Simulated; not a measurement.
# Ni4Si4Yb2, PBE: a self-consistent calculation at fixed positions

Program: an electronic-structure code (development build), plane waves with its own PAW datasets. The cell is strained, with displaced atoms. It was generated, and needn't be a real material.

## Input

Lengths are in Å, energies in eV and positions fractional. Keys for the starting density, mixing and convergence are left out.

```yaml
crystal:
  lattice:
    - [-2.091761, 1.940824, 4.938038]
    - [3.978918, -0.031534, -0.070952]
    - [2.028692, 5.985127, -5.030577]
  atoms:
    - { symbol: Ni, position: [0.145023, 0.289089, 0.591494] }
    - { symbol: Ni, position: [0.636933, 0.306791, 0.125444] }
    - { symbol: Ni, position: [0.377539, 0.751137, 0.899803] }
    - { symbol: Ni, position: [0.846816, 0.696918, 0.361976] }
    - { symbol: Si, position: [0.065401, 0.368677, 0.272802] }
    - { symbol: Si, position: [0.549002, 0.421291, 0.840185] }
    - { symbol: Si, position: [0.509097, 0.605676, 0.195048] }
    - { symbol: Si, position: [0.973049, 0.66613, 0.706261] }
    - { symbol: Yb, position: [0.999797, 0.025036, 0.975738] }
    - { symbol: Yb, position: [0.457598, 0.952279, 0.511283] }
kpoints:
  mp_grid: { grid: [4, 5, 3], shift: [0.0, 0.0, 0.0] }
magnetization:
  spin_polarized: false
scf:
  occupations: { method: fermi_dirac }
  lower_state_search: "off"
hamiltonian:
  pseudopotentials: { kind: paw }
  xc: pbe
basis:
  ecutwfc: 420
```

## Result

- Free energy: -53495.7280 eV per cell, -5349.5728 eV per atom (its zero depends on the PAW datasets)
- Energy extrapolated to zero smearing: -53495.5461 eV per cell
- Valence electrons: 136
- k-points at the start of the run: 31
- Spin: not polarised

Electrons near each atom are the smooth valence density's integral over a sphere (radii in Å: Ni 1.38, Si 1.40, Yb 1.40). The spheres may overlap, only waves up to 11 Å⁻¹ are summed, and the values aren't ionic charges.

| Atom | Electrons |
|---|---|
| Ni 1 | 17.82 |
| Ni 2 | 18.47 |
| Ni 3 | 18.21 |
| Ni 4 | 18.14 |
| Si 5 | 3.57 |
| Si 6 | 3.85 |
| Si 7 | 5.12 |
| Si 8 | 3.55 |
| Yb 9 | 22.11 |
| Yb 10 | 22.05 |

Long-wave Fourier components of the smooth valence density, as its integral over the cell times exp(-iG·r), in electrons:

| h k l | d, Å | Re | Im |
|---|---|---|---|
| 0 0 1 | 7.411 | 1.79 | -1.26 |
| 1 0 0 | 4.997 | -2.40 | -3.52 |
| 1 0 -1 | 4.922 | -25.1 | 6.40 |
| 1 -1 -1 | 3.734 | 37.1 | 1.12 |
| 0 0 2 | 3.706 | 38.5 | 3.39 |
| 1 0 1 | 3.646 | 33.7 | 7.61 |
| 0 1 0 | 3.642 | 16.9 | 3.57 |
| 1 0 -2 | 3.560 | 0.60 | -21.2 |
| 1 -1 0 | 3.534 | 1.58 | 0.52 |
| 0 1 1 | 3.450 | 1.22 | 6.42 |
| 1 -1 -2 | 3.166 | -1.06 | 7.01 |
| 0 1 -1 | 3.114 | 2.92 | -11.9 |
| 1 -1 1 | 2.830 | -17.4 | -1.95 |
| 0 1 2 | 2.784 | -15.3 | 4.47 |

This state isn't known to be the ground state.
